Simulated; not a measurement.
# Mn2VGa, PBE: a self-consistent calculation at fixed positions

Program: an electronic-structure code (development build), plane waves with its own PAW datasets. The cell matches entry 1523348 of the Crystallography Open Database, at 1.005 times its volume per atom.

## Input

Lengths are in Å, energies in eV and positions fractional. Keys for the starting density, mixing and convergence are left out.

```yaml
crystal:
  lattice:
    - [0.0, 3.052118, 3.052118]
    - [3.052118, 0.0, 3.052118]
    - [3.052118, 3.052118, 0.0]
  atoms:
    - { symbol: Mn, position: [0.25, 0.25, 0.25] }
    - { symbol: Mn, position: [0.75, 0.75, 0.75] }
    - { symbol: V, position: [0.5, 0.5, 0.5] }
    - { symbol: Ga, position: [0.0, 0.0, 0.0] }
kpoints:
  mp_grid: { grid: [5, 5, 5], shift: [0.0, 0.0, 0.0] }
magnetization:
  spin_polarized: false
scf:
  occupations: { method: fermi_dirac }
  lower_state_search: "off"
hamiltonian:
  pseudopotentials: { kind: paw }
  xc: pbe
basis:
  ecutwfc: 420
```

## Result

- Free energy: -14493.0756 eV per cell, -3623.2689 eV per atom (its zero depends on the PAW datasets)
- Energy extrapolated to zero smearing: -14492.9825 eV per cell
- Valence electrons: 56
- k-points at the start of the run: 10
- Spin: not polarised

Electrons near each atom are the smooth valence density's integral over a sphere (radii in Å: Mn 1.40, V 1.40, Ga 1.40). The spheres may overlap, only waves up to 11 Å⁻¹ are summed, and the values aren't ionic charges.

| Atom | Electrons |
|---|---|
| Mn 1 | 14.57 |
| Mn 2 | 14.57 |
| V 3 | 12.17 |
| Ga 4 | 12.22 |

Long-wave Fourier components of the smooth valence density, as the integral over the cell of the density times exp(-iG·r), in electrons:

| h k l | d, Å | Re | Im |
|---|---|---|---|
| 0 0 1 | 3.524 | 0.61 | 0.00 |
| 0 1 0 | 3.524 | 0.61 | 0.00 |
| 1 0 0 | 3.524 | 0.61 | 0.00 |
| 1 1 1 | 3.524 | 0.61 | 0.00 |
| 0 1 1 | 3.052 | -3.46 | 0.00 |
| 1 0 1 | 3.052 | -3.46 | 0.00 |
| 1 1 0 | 3.052 | -3.46 | 0.00 |
| 0 1 -1 | 2.158 | 29.5 | 0.00 |
| 1 0 -1 | 2.158 | 29.5 | 0.00 |
| 1 1 2 | 2.158 | 29.5 | 0.00 |
| 1 2 1 | 2.158 | 29.5 | 0.00 |
| 1 -1 0 | 2.158 | 29.5 | 0.00 |
| 2 1 1 | 2.158 | 29.5 | 0.00 |
| 0 1 2 | 1.841 | 1.40 | 0.00 |

This state isn't known to be the ground state. Spin polarisation was switched off, and a magnetic state may lie much lower.
